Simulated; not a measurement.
# Pb2F2Br2, a composed functional: a self-consistent calculation at fixed positions

Program: an electronic-structure code (development build), plane waves with its own PAW datasets. The cell is strained, with displaced atoms. It was generated, and needn't be a real material.

## Input

Lengths are in Å, energies in eV and positions fractional. Keys for the starting density, mixing and convergence are left out.

```yaml
crystal:
  lattice:
    - [4.368546, 0.06478, 0.135142]
    - [0.06478, 3.990285, -0.114734]
    - [0.24539, -0.208333, 7.747369]
  atoms:
    - { symbol: Pb, position: [0.008891, 0.443525, 0.200076] }
    - { symbol: Pb, position: [0.524521, 0.01929, 0.79989] }
    - { symbol: F, position: [0.031616, 0.006094, 0.965703] }
    - { symbol: F, position: [0.452824, 0.515812, 0.003918] }
    - { symbol: Br, position: [0.977479, 0.459535, 0.630744] }
    - { symbol: Br, position: [0.472847, 0.937553, 0.340472] }
kpoints:
  mp_grid: { grid: [4, 5, 3], shift: [0.5, 0.0, 0.0] }
magnetization:
  spin_polarized: false
scf:
  occupations: { method: cold, width: 0.0904 }
  lower_state_search: "off"
hamiltonian:
  pseudopotentials: { kind: paw }
  xc: { exchange: { rpbe: 0.16, pbe: 0.84 }, correlation: pbe }
basis:
  ecutwfc: 420
```

## Result

- Free energy: -31007.4222 eV per cell, -5167.9037 eV per atom (its zero depends on the PAW datasets)
- Energy extrapolated to zero smearing: -31007.4222 eV per cell
- Valence electrons: 56
- k-points at the start of the run: 30
- Spin: not polarised

Electrons near each atom are the smooth valence density's integral over a sphere (radii in Å: Pb 1.40, F 0.96, Br 1.40). The spheres may overlap, only waves up to 11 Å⁻¹ are summed, and the values aren't ionic charges.

| Atom | Electrons |
|---|---|
| Pb 1 | 11.76 |
| Pb 2 | 11.76 |
| F 3 | 6.67 |
| F 4 | 6.67 |
| Br 5 | 6.09 |
| Br 6 | 6.08 |

Long-wave Fourier components of the smooth valence density, as its integral over the cell times exp(-iG·r), in electrons:

| h k l | d, Å | Re | Im |
|---|---|---|---|
| 0 0 1 | 7.726 | 13.5 | 0.63 |
| 1 0 0 | 4.360 | 0.29 | -2.23 |
| 0 1 0 | 3.984 | 0.34 | -3.43 |
| 1 0 1 | 3.906 | -3.22 | -12.2 |
| 0 0 2 | 3.863 | -5.29 | 1.86 |
| 1 0 -1 | 3.697 | 1.99 | 6.52 |
| 0 1 -1 | 3.626 | 0.53 | -12.8 |
| 0 1 1 | 3.462 | 0.70 | 10.6 |
| 1 1 0 | 2.992 | -8.54 | -3.06 |
| 1 0 2 | 2.988 | 0.94 | -14.5 |
| 1 -1 0 | 2.893 | -8.71 | 5.19 |
| 0 1 -2 | 2.856 | 0.77 | -12.5 |
| 1 0 -2 | 2.804 | 0.18 | 7.39 |
| 1 1 1 | 2.791 | 4.96 | 2.14 |

This state isn't known to be the ground state.
